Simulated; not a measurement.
# Ge2YbIr2, PBE: a self-consistent calculation at fixed positions

Program: an electronic-structure code (development build), plane waves with its own PAW datasets. The cell is a known structure type with other elements put in, then strained and with its atoms displaced. It was generated, and needn't be a real material.

## Input

Lengths are in Å, energies in eV and positions fractional. Keys for the starting density, mixing and convergence are left out.

```yaml
crystal:
  lattice:
    - [-0.0011, 4.042731, 0.01458]
    - [4.064519, -0.0011, 0.02975]
    - [1.994852, 2.002752, -4.989049]
  atoms:
    - { symbol: Ge, position: [0.333819, 0.321881, 0.275346] }
    - { symbol: Ge, position: [0.611196, 0.640179, 0.757426] }
    - { symbol: Yb, position: [0.970365, 0.998072, 0.008528] }
    - { symbol: Ir, position: [0.746066, 0.252334, 0.489765] }
    - { symbol: Ir, position: [0.239315, 0.754292, 0.505343] }
kpoints:
  mp_grid: { grid: [5, 5, 4], shift: [0.5, 0.5, 0.5] }
magnetization:
  spin_polarized: false
scf:
  occupations: { method: fermi_dirac }
  lower_state_search: "off"
hamiltonian:
  pseudopotentials: { kind: paw }
  xc: pbe
basis:
  ecutwfc: 420
```

## Result

- Free energy: -46257.7636 eV per cell, -9251.5527 eV per atom (its zero depends on the PAW datasets)
- Energy extrapolated to zero smearing: -46257.7020 eV per cell
- Valence electrons: 86
- k-points at the start of the run: 50
- Spin: not polarised

Electrons near each atom are the smooth valence density's integral over a sphere (radii in Å: Ge 1.40, Yb 1.40, Ir 1.40). The spheres may overlap, only waves up to 11 Å⁻¹ are summed, and the values aren't ionic charges.

| Atom | Electrons |
|---|---|
| Ge 1 | 14.13 |
| Ge 2 | 13.68 |
| Yb 3 | 22.10 |
| Ir 4 | 16.42 |
| Ir 5 | 16.46 |

Long-wave Fourier components of the smooth valence density, as its integral over the cell times exp(-iG·r), in electrons:

| h k l | d, Å | Re | Im |
|---|---|---|---|
| 0 0 1 | 5.011 | -8.66 | -1.40 |
| 0 1 0 | 3.786 | 7.02 | -1.17 |
| 1 0 0 | 3.759 | 4.93 | 1.06 |
| 0 1 1 | 3.747 | -0.45 | -1.05 |
| 1 0 1 | 3.740 | 3.23 | 1.39 |
| 1 -1 0 | 2.867 | 15.3 | 2.50 |
| 1 1 1 | 2.865 | 14.7 | 5.00 |
| 0 1 -1 | 2.599 | 30.7 | 4.36 |
| 1 0 -1 | 2.584 | 26.8 | 7.36 |
| 1 0 2 | 2.566 | 26.2 | 0.65 |
| 0 1 2 | 2.562 | 27.5 | -2.34 |
| 0 0 2 | 2.505 | 13.5 | 2.50 |
| 1 1 0 | 2.504 | 25.6 | 1.76 |
| 1 -1 1 | 2.494 | 27.3 | 3.23 |

This state isn't known to be the ground state.
